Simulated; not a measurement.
# H2Y2C, BLYP: a self-consistent calculation at fixed positions

Program: an electronic-structure code (development build), plane waves with its own PAW datasets. The cell matches entry 1531885 of the Crystallography Open Database, at 0.979 times its volume per atom.

## Input

Lengths are in Å, energies in eV and positions fractional. Keys for the starting density, mixing and convergence are left out.

```yaml
crystal:
  lattice:
    - [1.814582, 3.142945, 0.0]
    - [-1.814582, 3.142945, 0.0]
    - [0.0, 0.0, 5.953929]
  atoms:
    - { symbol: H, position: [0.3333, 0.3334, 0.607] }
    - { symbol: H, position: [0.6667, 0.6666, 0.393] }
    - { symbol: "Y", position: [0.3333, 0.3334, 0.2265] }
    - { symbol: "Y", position: [0.6667, 0.6666, 0.7735] }
    - { symbol: C, position: [0.0, 0.0, 0.0] }
kpoints:
  mp_grid: { grid: [6, 6, 3], shift: [0.0, 0.0, 0.5] }
magnetization:
  spin_polarized: false
scf:
  occupations: { method: fermi_dirac, width: 0.0402 }
  lower_state_search: "off"
hamiltonian:
  pseudopotentials: { kind: paw }
  xc: blyp
basis:
  ecutwfc: 420
```

## Result

- Free energy: -8008.9826 eV per cell, -1601.7965 eV per atom (its zero depends on the PAW datasets)
- Energy extrapolated to zero smearing: -8008.9816 eV per cell
- Valence electrons: 28
- k-points at the start of the run: 34
- Spin: not polarised

Electrons near each atom are the smooth valence density's integral over a sphere (radii in Å: H 0.66, Y 1.40, C 1.06). The spheres may overlap, only waves up to 11 Å⁻¹ are summed, and the values aren't ionic charges.

| Atom | Electrons |
|---|---|
| H 1 | 0.71 |
| H 2 | 0.71 |
| Y 3 | 8.98 |
| Y 4 | 8.98 |
| C 5 | 3.74 |

Long-wave Fourier components of the smooth valence density, as its integral over the cell times exp(-iG·r), in electrons:

| h k l | d, Å | Re | Im |
|---|---|---|---|
| 0 0 1 | 5.954 | 4.88 | 0.00 |
| 0 1 0 | 3.143 | -3.77 | 0.00 |
| 1 1 0 | 3.143 | -3.76 | 0.00 |
| 1 0 0 | 3.143 | -3.76 | 0.00 |
| 0 0 2 | 2.977 | -7.18 | 0.00 |
| 0 1 1 | 2.780 | -5.23 | 0.00 |
| 0 1 -1 | 2.780 | 9.73 | 0.00 |
| 1 0 1 | 2.780 | -5.23 | 0.00 |
| 1 0 -1 | 2.780 | 9.73 | 0.00 |
| 1 1 1 | 2.780 | 9.73 | 0.00 |
| 1 1 -1 | 2.780 | -5.23 | 0.00 |
| 0 1 2 | 2.161 | 1.84 | 0.00 |
| 0 1 -2 | 2.161 | 7.09 | 0.00 |
| 1 1 2 | 2.161 | 7.09 | 0.00 |

This state isn't known to be the ground state.
